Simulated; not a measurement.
# Cr2Cu4O8, PBE: a self-consistent calculation at fixed positions

Program: an electronic-structure code (development build), plane waves with its own PAW datasets. The cell is a known structure type with other elements put in, at an estimated volume. It was generated, and needn't be a real material.

## Input

Lengths are in Å, energies in eV and positions fractional. Keys for the starting density, mixing and convergence are left out.

```yaml
crystal:
  lattice:
    - [0.0, 4.165701, 4.165701]
    - [4.165701, 0.0, 4.165701]
    - [4.165701, 4.165701, 0.0]
  atoms:
    - { symbol: Cr, position: [0.375, 0.375, 0.375], spin: 3.0 }
    - { symbol: Cr, position: [0.625, 0.625, 0.625], spin: 3.0 }
    - { symbol: Cu, position: [0.0, 0.0, 0.5], spin: 1.0 }
    - { symbol: Cu, position: [0.0, 0.5, 0.0], spin: 1.0 }
    - { symbol: Cu, position: [0.0, 0.0, 0.0], spin: 1.0 }
    - { symbol: Cu, position: [0.5, 0.0, 0.0], spin: 1.0 }
    - { symbol: O, position: [0.2386, 0.2385, 0.2385] }
    - { symbol: O, position: [0.2156, 0.7615, 0.7614] }
    - { symbol: O, position: [0.2385, 0.2386, 0.7844] }
    - { symbol: O, position: [0.7615, 0.2156, 0.7615] }
    - { symbol: O, position: [0.7844, 0.2385, 0.2385] }
    - { symbol: O, position: [0.7615, 0.7614, 0.7615] }
    - { symbol: O, position: [0.2385, 0.7844, 0.2386] }
    - { symbol: O, position: [0.7614, 0.7615, 0.2156] }
kpoints:
  mp_grid: { grid: [4, 4, 4], shift: [0.0, 0.0, 0.0] }
magnetization:
  spin_polarized: true
scf:
  occupations: { method: fermi_dirac, width: 0.0407 }
hamiltonian:
  pseudopotentials: { kind: paw }
  xc: pbe
basis:
  ecutwfc: 420
```

## Result

- Free energy: -37788.1368 eV per cell, -2699.1526 eV per atom (its zero depends on the PAW datasets)
- Energy extrapolated to zero smearing: -37788.1225 eV per cell
- Valence electrons: 152
- k-points at the start of the run: 13
- Spin: collinear
- Total spin moment of the cell: about 0.0 μB

Electrons near each atom are the smooth valence density's integral over a sphere (radii in Å: Cr 1.40, Cu 1.40, O 0.95). The spheres may overlap, only waves up to 11 Å⁻¹ are summed, and the values aren't ionic charges. The spin moments are the program's own, from other spheres that don't overlap.

| Atom | Electrons | Spin moment, μB |
|---|---|---|
| Cr 1 | 13.49 | 1.98 |
| Cr 2 | 13.49 | 1.98 |
| Cu 3 | 19.30 | -0.67 |
| Cu 4 | 19.30 | -0.67 |
| Cu 5 | 19.30 | -0.67 |
| Cu 6 | 19.30 | -0.67 |
| O 7 | 5.66 | -0.26 |
| O 8 | 5.66 | -0.26 |
| O 9 | 5.66 | -0.26 |
| O 10 | 5.66 | -0.26 |
| O 11 | 5.66 | -0.26 |
| O 12 | 5.66 | -0.26 |
| O 13 | 5.66 | -0.26 |
| O 14 | 5.66 | -0.26 |

Long-wave Fourier components of the smooth valence density, as its integral over the cell times exp(-iG·r), in electrons:

| h k l | d, Å | Re | Im |
|---|---|---|---|
| 0 0 1 | 4.810 | 21.9 | 0.00 |
| 0 1 0 | 4.810 | 21.9 | 0.00 |
| 1 0 0 | 4.810 | 21.9 | 0.00 |
| 1 1 1 | 4.810 | -21.9 | 0.00 |
| 0 1 -1 | 2.946 | 18.9 | 0.00 |
| 1 0 -1 | 2.946 | 18.9 | 0.00 |
| 1 1 2 | 2.946 | -18.9 | 0.00 |
| 1 2 1 | 2.946 | -18.9 | 0.00 |
| 1 -1 0 | 2.946 | 18.9 | 0.00 |
| 2 1 1 | 2.946 | -18.9 | 0.00 |
| 0 1 2 | 2.512 | 36.9 | 0.00 |
| 0 2 1 | 2.512 | 36.9 | 0.00 |
| 1 0 2 | 2.512 | 36.9 | 0.00 |
| 1 1 -1 | 2.512 | -36.9 | 0.00 |

This state isn't known to be the ground state.
